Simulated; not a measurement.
# Ru2Pr4Ge4, PBE: a self-consistent calculation at fixed positions

Program: an electronic-structure code (development build), plane waves with its own PAW datasets. The cell is a known structure type with other elements put in, at an estimated volume. It was generated, and needn't be a real material.

## Input

Lengths are in Å, energies in eV and positions fractional. Keys for the starting density, mixing and convergence are left out.

```yaml
crystal:
  lattice:
    - [0.0, 0.0, 4.33927256]
    - [0.46982519, -9.14513217, -2.16963628]
    - [5.52142592, 0.0, 2.16963628]
  atoms:
    - { symbol: Ru, position: [0.856, 0.63, 0.918] }
    - { symbol: Ru, position: [0.144, 0.37, 0.082] }
    - { symbol: Pr, position: [0.824, 0.323, 0.675] }
    - { symbol: Pr, position: [0.176, 0.677, 0.325] }
    - { symbol: Ge, position: [0.576, 0.425, 0.273] }
    - { symbol: Ge, position: [0.424, 0.575, 0.727] }
    - { symbol: Pr, position: [0.579, 0.889, 0.731] }
    - { symbol: Pr, position: [0.421, 0.111, 0.269] }
    - { symbol: Ge, position: [0.873, 0.875, 0.129] }
    - { symbol: Ge, position: [0.127, 0.125, 0.871] }
kpoints:
  mp_grid: { grid: [5, 2, 3], shift: [0.0, 0.5, 0.0] }
magnetization:
  spin_polarized: true
scf:
  occupations: { method: fermi_dirac, width: 0.0221 }
hamiltonian:
  pseudopotentials: { kind: paw }
  xc: pbe
basis:
  ecutwfc: 420
```

## Result

- Free energy: -56682.1651 eV per cell, -5668.2165 eV per atom (its zero depends on the PAW datasets)
- Energy extrapolated to zero smearing: -56682.1437 eV per cell
- Valence electrons: 140
- k-points at the start of the run: 15
- Spin: collinear
- Total spin moment of the cell: about 9.1 μB

Electrons near each atom are the smooth valence density's integral over a sphere (radii in Å: Ru 1.40, Pr 1.40, Ge 1.40). The spheres may overlap, only waves up to 11 Å⁻¹ are summed, and the values aren't ionic charges. The spin moments are the program's own, from other spheres that don't overlap.

| Atom | Electrons | Spin moment, μB |
|---|---|---|
| Ru 1 | 15.16 | -0.11 |
| Ru 2 | 15.16 | -0.11 |
| Pr 3 | 10.50 | 2.03 |
| Pr 4 | 10.50 | 2.03 |
| Ge 5 | 13.22 | 0.00 |
| Ge 6 | 13.22 | 0.00 |
| Pr 7 | 10.50 | 2.12 |
| Pr 8 | 10.50 | 2.12 |
| Ge 9 | 13.13 | -0.03 |
| Ge 10 | 13.13 | -0.03 |

Long-wave Fourier components of the smooth valence density, as its integral over the cell times exp(-iG·r), in electrons:

| h k l | d, Å | Re | Im |
|---|---|---|---|
| 0 1 0 | 9.145 | -18.0 | 0.00 |
| 0 0 1 | 5.514 | 26.2 | 0.00 |
| 0 1 1 | 4.833 | -3.73 | 0.00 |
| 0 1 -1 | 4.619 | 6.11 | 0.00 |
| 0 2 0 | 4.573 | 4.42 | 0.00 |
| 1 0 1 | 3.959 | 17.5 | 0.00 |
| 1 -1 0 | 3.959 | 17.5 | 0.00 |
| 1 0 0 | 3.928 | 3.81 | 0.00 |
| 1 -1 1 | 3.928 | 3.82 | 0.00 |
| 0 2 1 | 3.612 | 20.5 | 0.00 |
| 0 2 -1 | 3.434 | -19.6 | 0.00 |
| 1 1 1 | 3.396 | 3.99 | 0.00 |
| 1 -2 0 | 3.396 | 3.98 | 0.00 |
| 1 1 0 | 3.338 | -5.84 | 0.00 |

This state isn't known to be the ground state. An open f shell has many self-consistent states, and a run often ends in a higher one.
